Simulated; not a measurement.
# I, r2SCAN: a self-consistent calculation at fixed positions

Program: an electronic-structure code (development build), plane waves with its own PAW datasets. The system is an isolated atom, molecule or cluster in a periodic box.

## Input

Lengths are in Å, energies in eV and positions fractional. Keys for the starting density, mixing and convergence are left out.

```yaml
crystal:
  lattice:
    - [8.909172, 0.0, 0.0]
    - [0.0, 8.909172, 0.0]
    - [0.0, 0.0, 8.909172]
  atoms:
    - { symbol: I, position: [0.5, 0.5, 0.5], spin: 1.0 }
kpoints:
  mp_grid: { grid: [1, 1, 1], shift: [0.0, 0.0, 0.0] }
magnetization:
  spin_polarized: true
scf:
  occupations: { method: fermi_dirac, width: 0.0308 }
hamiltonian:
  pseudopotentials: { kind: paw }
  xc: r2scan
basis:
  ecutwfc: 500
```

## Result

- Free energy: -7526.7648 eV per cell, -7526.7648 eV per atom (its zero depends on the PAW datasets)
- Energy extrapolated to zero smearing: -7526.7648 eV per cell
- Valence electrons: 17
- k-points at the start of the run: 1 (the crystal's symmetry wasn't imposed)
- Spin: collinear
- Total spin moment of the cell: about 1.0 μB

Electrons near each atom are the smooth valence density's integral over a sphere (radii in Å: I 1.40). The spheres may overlap, only waves up to 11 Å⁻¹ are summed, and the values aren't ionic charges. The spin moments are the program's own, from other spheres that don't overlap.

| Atom | Electrons | Spin moment, μB |
|---|---|---|
| I 1 | 14.88 | 1.00 |

Long-wave Fourier components of the smooth valence density, as its integral over the cell times exp(-iG·r), in electrons:

| h k l | d, Å | Re | Im |
|---|---|---|---|
| 0 0 1 | 8.909 | -15.8 | 0.00 |
| 0 1 0 | 8.909 | -15.8 | 0.00 |
| 1 0 0 | 8.909 | -15.8 | 0.00 |
| 0 1 1 | 6.300 | 14.9 | 0.00 |
| 0 1 -1 | 6.300 | 14.7 | 0.00 |
| 1 0 1 | 6.300 | 14.7 | 0.00 |
| 1 0 -1 | 6.300 | 14.9 | 0.00 |
| 1 1 0 | 6.300 | 14.7 | 0.00 |
| 1 -1 0 | 6.300 | 14.9 | 0.00 |
| 1 1 1 | 5.144 | -13.8 | 0.00 |
| 1 1 -1 | 5.144 | -13.8 | 0.00 |
| 1 -1 1 | 5.144 | -13.8 | 0.00 |
| 1 -1 -1 | 5.144 | -14.1 | 0.00 |
| 0 0 2 | 4.455 | 13.0 | 0.00 |

This state isn't known to be the ground state.
